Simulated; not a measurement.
# Bi8Se7Te4, a composed functional: a self-consistent calculation at fixed positions

Program: an electronic-structure code (development build), plane waves with its own PAW datasets. The cell is a crystal's, with a point defect. It was generated, and needn't be a real material.

## Input

Lengths are in Å, energies in eV and positions fractional. Keys for the starting density, mixing and convergence are left out.

```yaml
crystal:
  lattice:
    - [6.236437, 3.670486, 0.079966]
    - [-4.058857, 7.169903, 0.051097]
    - [2.141987, 1.328466, 9.627167]
  atoms:
    - { symbol: Bi, position: [0.10687, 0.265464, 0.211694] }
    - { symbol: Bi, position: [0.11443, 0.738552, 0.198091] }
    - { symbol: Bi, position: [0.591523, 0.9977, 0.206649] }
    - { symbol: Bi, position: [0.610048, 0.509094, 0.18348] }
    - { symbol: Bi, position: [0.399985, 0.966312, 0.802578] }
    - { symbol: Bi, position: [0.39749, 0.497597, 0.810748] }
    - { symbol: Bi, position: [0.91497, 0.247512, 0.767874] }
    - { symbol: Bi, position: [0.940459, 0.752942, 0.81097] }
    - { symbol: Se, position: [0.279015, 0.263539, 0.630337] }
    - { symbol: Se, position: [0.299635, 0.771419, 0.636158] }
    - { symbol: Se, position: [0.809625, 0.02018, 0.615397] }
    - { symbol: Se, position: [0.214242, 0.990875, 0.368015] }
    - { symbol: Se, position: [0.204476, 0.481234, 0.362303] }
    - { symbol: Se, position: [0.728644, 0.255132, 0.366426] }
    - { symbol: Se, position: [0.702726, 0.757409, 0.37334] }
    - { symbol: Te, position: [0.996997, 0.005152, 0.992164] }
    - { symbol: Te, position: [0.97972, 0.477078, 0.986799] }
    - { symbol: Te, position: [0.481859, 0.26035, 0.977722] }
    - { symbol: Te, position: [0.50052, 0.766366, 0.011337] }
kpoints:
  mp_grid: { grid: [3, 3, 2], shift: [0.0, 0.5, 0.0] }
magnetization:
  spin_polarized: false
scf:
  occupations: { method: cold, width: 0.0966 }
  lower_state_search: "off"
hamiltonian:
  pseudopotentials: { kind: paw }
  xc: { exchange: { pbe: 0.24, slater: 0.76 }, correlation: lda }
total_charge: 1
basis:
  ecutwfc: 420
```

## Result

- Free energy: -162885.8917 eV per cell, -8572.9417 eV per atom (its zero depends on the PAW datasets)
- Energy extrapolated to zero smearing: -162885.8831 eV per cell
- Valence electrons: 295
- k-points at the start of the run: 10
- Spin: not polarised

Electrons near each atom are the smooth valence density's integral over a sphere (radii in Å: Bi 1.40, Se 1.40, Te 1.40). The spheres may overlap, only waves up to 11 Å⁻¹ are summed, and the values aren't ionic charges.

| Atom | Electrons |
|---|---|
| Bi 1 | 12.81 |
| Bi 2 | 12.72 |
| Bi 3 | 12.74 |
| Bi 4 | 12.74 |
| Bi 5 | 12.82 |
| Bi 6 | 12.79 |
| Bi 7 | 12.80 |
| Bi 8 | 12.78 |
| Se 9 | 14.87 |
| Se 10 | 14.98 |
| Se 11 | 14.84 |
| Se 12 | 14.85 |
| Se 13 | 14.95 |
| Se 14 | 14.83 |
| Se 15 | 14.81 |
| Te 16 | 14.18 |
| Te 17 | 14.23 |
| Te 18 | 14.23 |
| Te 19 | 14.28 |

Long-wave Fourier components of the smooth valence density, as its integral over the cell times exp(-iG·r), in electrons:

| h k l | d, Å | Re | Im |
|---|---|---|---|
| 0 0 1 | 9.598 | 20.0 | -9.35 |
| 0 1 0 | 8.237 | 14.6 | -2.01 |
| 1 0 0 | 6.980 | 0.69 | -19.4 |
| 1 0 1 | 6.522 | 10.9 | 7.51 |
| 0 1 1 | 6.289 | -12.0 | 16.3 |
| 0 1 -1 | 6.214 | -16.0 | -6.43 |
| 1 1 0 | 5.360 | 4.15 | 2.35 |
| 1 -1 0 | 5.291 | -0.82 | 20.6 |
| 1 1 1 | 5.165 | -12.8 | 3.79 |
| 1 -1 1 | 5.063 | -6.39 | -11.7 |
| 1 0 -1 | 5.047 | -15.1 | 4.88 |
| 0 0 2 | 4.799 | -28.4 | 17.3 |
| 1 0 2 | 4.555 | -11.2 | 13.5 |
| 1 1 -1 | 4.310 | 5.85 | -16.4 |

This state isn't known to be the ground state.
